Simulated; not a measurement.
# As2Cd2Ca, r2SCAN0: a self-consistent calculation at fixed positions

Program: an electronic-structure code (development build), plane waves with its own PAW datasets. The cell matches entry 7221220 of the Crystallography Open Database, at 1.006 times its volume per atom.

## Input

Lengths are in Å, energies in eV and positions fractional. Keys for the starting density, mixing and convergence are left out.

```yaml
crystal:
  lattice:
    - [4.400244, 0.0, 0.0]
    - [-2.200122, 3.810725, 0.0]
    - [0.0, 0.0, 7.199124]
  atoms:
    - { symbol: As, position: [0.3333, 0.6667, 0.2382] }
    - { symbol: As, position: [0.6667, 0.3333, 0.7618] }
    - { symbol: Cd, position: [0.3333, 0.6667, 0.6331] }
    - { symbol: Cd, position: [0.6667, 0.3333, 0.3669] }
    - { symbol: Ca, position: [0.0, 0.0, 0.0] }
kpoints:
  mp_grid: { grid: [3, 3, 2], shift: [0, 0, 0] }
magnetization:
  spin_polarized: false
scf:
  occupations: { method: fermi_dirac, width: 0.0263 }
hamiltonian:
  pseudopotentials: { kind: paw }
  xc: r2scan0
basis:
  ecutwfc: 500
```

## Result

The hybrid ran on the mesh above. Its free energy and density were then corrected to a 5×5×3 mesh, by adding the change that an r2SCAN run showed between the two meshes.

- Free energy: -28088.6694 eV per cell, -5617.7339 eV per atom (its zero depends on the PAW datasets)
- Valence electrons: 80
- k-points at the start of the run: 8
- Spin: not polarised

Electrons near each atom are the smooth valence density's integral over a sphere (radii in Å: As 1.40, Cd 1.40, Ca 1.40). The spheres may overlap, only waves up to 11 Å⁻¹ are summed, and the values aren't ionic charges.

| Atom | Electrons |
|---|---|
| As 1 | 14.20 |
| As 2 | 14.20 |
| Cd 3 | 18.73 |
| Cd 4 | 18.73 |
| Ca 5 | 8.35 |

Long-wave Fourier components of the smooth valence density, as its integral over the cell times exp(-iG·r), in electrons:

| h k l | d, Å | Re | Im |
|---|---|---|---|
| 0 0 1 | 7.199 | -13.9 | 0.00 |
| 0 1 0 | 3.811 | -20.4 | 0.00 |
| 1 0 0 | 3.811 | -20.4 | 0.00 |
| 1 -1 0 | 3.811 | -20.4 | 0.00 |
| 0 0 2 | 3.600 | -19.0 | 0.00 |
| 0 1 1 | 3.368 | 15.2 | 0.00 |
| 0 1 -1 | 3.368 | 14.7 | 0.00 |
| 1 0 1 | 3.368 | 14.7 | 0.00 |
| 1 0 -1 | 3.368 | 15.2 | 0.00 |
| 1 -1 1 | 3.368 | 15.2 | 0.00 |
| 1 -1 -1 | 3.368 | 14.7 | 0.00 |
| 0 1 2 | 2.617 | 38.5 | 0.00 |
| 0 1 -2 | 2.617 | -8.14 | 0.00 |
| 1 0 2 | 2.617 | -8.14 | 0.00 |

This state isn't known to be the ground state.
